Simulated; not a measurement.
# S2LiCr, PBE with spin-orbit coupling: a self-consistent calculation at fixed positions

Program: an electronic-structure code (development build), plane waves with its own PAW datasets. The cell is a known structure type with other elements put in, then strained and with its atoms displaced. It was generated, and needn't be a real material.

## Input

Lengths are in Å, energies in eV and positions fractional. Keys for the starting density, mixing and convergence are left out.

```yaml
crystal:
  lattice:
    - [3.341565, -0.012603, -0.000609]
    - [-1.681697, 2.896371, -0.026285]
    - [0.006266, -1.97762, 5.685196]
  atoms:
    - { symbol: S, position: [0.294604, 0.483708, 0.713514] }
    - { symbol: S, position: [0.811953, 0.574587, 0.243265] }
    - { symbol: Li, position: [0.052904, 0.095016, 0.01848] }
    - { symbol: Cr, position: [0.583966, 0.082955, 0.549937], spin: 3, spin_axis: [-0.55416, 0.6238, -0.55116] }
kpoints:
  mp_grid: { grid: [6, 7, 3], shift: [0.0, 0.5, 0.0] }
magnetization:
  noncollinear: true
  spin_orbit: true
scf:
  occupations: { method: gaussian, width: 0.0113 }
hamiltonian:
  pseudopotentials: { kind: paw_fr }
  xc: pbe
basis:
  ecutwfc: 420
```

## Result

- Free energy: -5389.0729 eV per cell, -1347.2682 eV per atom (its zero depends on the PAW datasets)
- Energy extrapolated to zero smearing: -5389.0728 eV per cell
- Valence electrons: 29
- k-points at the start of the run: 126
- Spin: spinor wavefunctions
- Total spin moment of the cell: about (0.0, -0.3, -2.9) μB

Electrons near each atom are the smooth valence density's integral over a sphere (radii in Å: S 1.32, Li 1.40, Cr 1.40). The spheres may overlap, only waves up to 11 Å⁻¹ are summed, and the values aren't ionic charges. The spin moments are the program's own, under a smooth weight round each atom that overlaps its neighbours', so an atom can show some of a neighbour's spin and they needn't add up to the total.

| Atom | Electrons | Spin moment (x, y, z), μB |
|---|---|---|
| S 1 | 5.90 | 0.00, -0.02, -0.24 |
| S 2 | 5.42 | 0.00, -0.01, -0.10 |
| Li 3 | 3.21 | 0.00, 0.00, -0.03 |
| Cr 4 | 13.98 | 0.01, -0.23, -2.36 |

Long-wave Fourier components of the smooth valence density, as the integral over the cell of the density times exp(-iG·r), in electrons:

| h k l | d, Å | Re | Im |
|---|---|---|---|
| 0 0 1 | 5.667 | -10.0 | 3.27 |
| 0 1 -1 | 2.857 | -8.19 | 1.35 |
| 1 -1 0 | 2.857 | -6.22 | 0.40 |
| 1 0 0 | 2.838 | -5.87 | 3.86 |
| 0 0 2 | 2.833 | 4.46 | -7.08 |
| 1 -1 1 | 2.754 | 5.63 | -2.46 |
| 1 0 -1 | 2.738 | 6.34 | -0.17 |
| 0 1 0 | 2.721 | 4.85 | -4.65 |
| 0 1 -2 | 2.410 | 12.4 | -1.12 |
| 1 -1 -1 | 2.387 | 11.9 | 2.17 |
| 1 0 1 | 2.376 | 9.70 | -7.19 |
| 1 -1 2 | 2.217 | -4.46 | 4.40 |
| 1 0 -2 | 2.209 | -5.45 | -1.08 |
| 0 1 1 | 2.182 | -2.75 | 4.30 |

This state isn't known to be the ground state.
